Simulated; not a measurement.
# Au2SrKSb2, a composed functional: a self-consistent calculation at fixed positions

Program: an electronic-structure code (development build), plane waves with its own PAW datasets. The cell is a crystal's, with a point defect. It was generated, and needn't be a real material.

## Input

Lengths are in Å, energies in eV and positions fractional. Keys for the starting density, mixing and convergence are left out.

```yaml
crystal:
  lattice:
    - [2.200852, 4.137744, -0.013361]
    - [-2.492839, 4.306323, -0.02565]
    - [0.022873, -0.041922, 8.97051]
  atoms:
    - { symbol: Au, position: [0.000434, 0.000653, 0.000643] }
    - { symbol: Au, position: [0.97354, 0.00848, 0.500294] }
    - { symbol: Sr, position: [0.335842, 0.322886, 0.246477] }
    - { symbol: K, position: [0.647447, 0.692911, 0.747016] }
    - { symbol: Sb, position: [0.312201, 0.349103, 0.754365] }
    - { symbol: Sb, position: [0.690372, 0.656312, 0.253437] }
kpoints:
  mp_grid: { grid: [5, 4, 2], shift: [0.5, 0.0, 0.0] }
magnetization:
  spin_polarized: false
scf:
  occupations: { method: fermi_dirac, width: 0.0573 }
  lower_state_search: "off"
hamiltonian:
  pseudopotentials: { kind: paw }
  xc: { exchange: { slater: 0.13, pbe: 0.87 }, correlation: vwn5 }
basis:
  ecutwfc: 420
```

## Result

- Free energy: -44537.5092 eV per cell, -7422.9182 eV per atom (its zero depends on the PAW datasets)
- Energy extrapolated to zero smearing: -44537.4815 eV per cell
- Valence electrons: 87
- k-points at the start of the run: 22
- Spin: not polarised

Electrons near each atom are the smooth valence density's integral over a sphere (radii in Å: Au 1.40, Sr 1.40, K 1.40, Sb 1.40). The spheres may overlap, only waves up to 11 Å⁻¹ are summed, and the values aren't ionic charges.

| Atom | Electrons |
|---|---|
| Au 1 | 17.66 |
| Au 2 | 17.66 |
| Sr 3 | 8.31 |
| K 4 | 8.08 |
| Sb 5 | 13.07 |
| Sb 6 | 13.30 |

Long-wave Fourier components of the smooth valence density, as its integral over the cell times exp(-iG·r), in electrons:

| h k l | d, Å | Re | Im |
|---|---|---|---|
| 0 0 1 | 8.970 | 0.12 | -0.76 |
| 0 0 2 | 4.485 | -6.06 | 0.40 |
| 0 1 0 | 4.223 | 11.8 | -0.30 |
| 1 1 0 | 4.214 | 10.3 | 1.76 |
| 1 0 0 | 3.978 | 13.6 | 2.20 |
| 0 1 -1 | 3.834 | -6.52 | -0.16 |
| 1 1 -1 | 3.827 | 7.68 | -1.45 |
| 0 1 1 | 3.808 | 6.42 | 0.24 |
| 1 1 1 | 3.801 | -7.55 | -0.64 |
| 1 0 -1 | 3.637 | -9.40 | -2.17 |
| 1 0 1 | 3.636 | 9.73 | -3.73 |
| 0 1 -2 | 3.088 | 38.3 | -0.95 |
| 1 1 -2 | 3.085 | 39.4 | 1.80 |
| 0 1 2 | 3.061 | 38.1 | -1.91 |

This state isn't known to be the ground state.
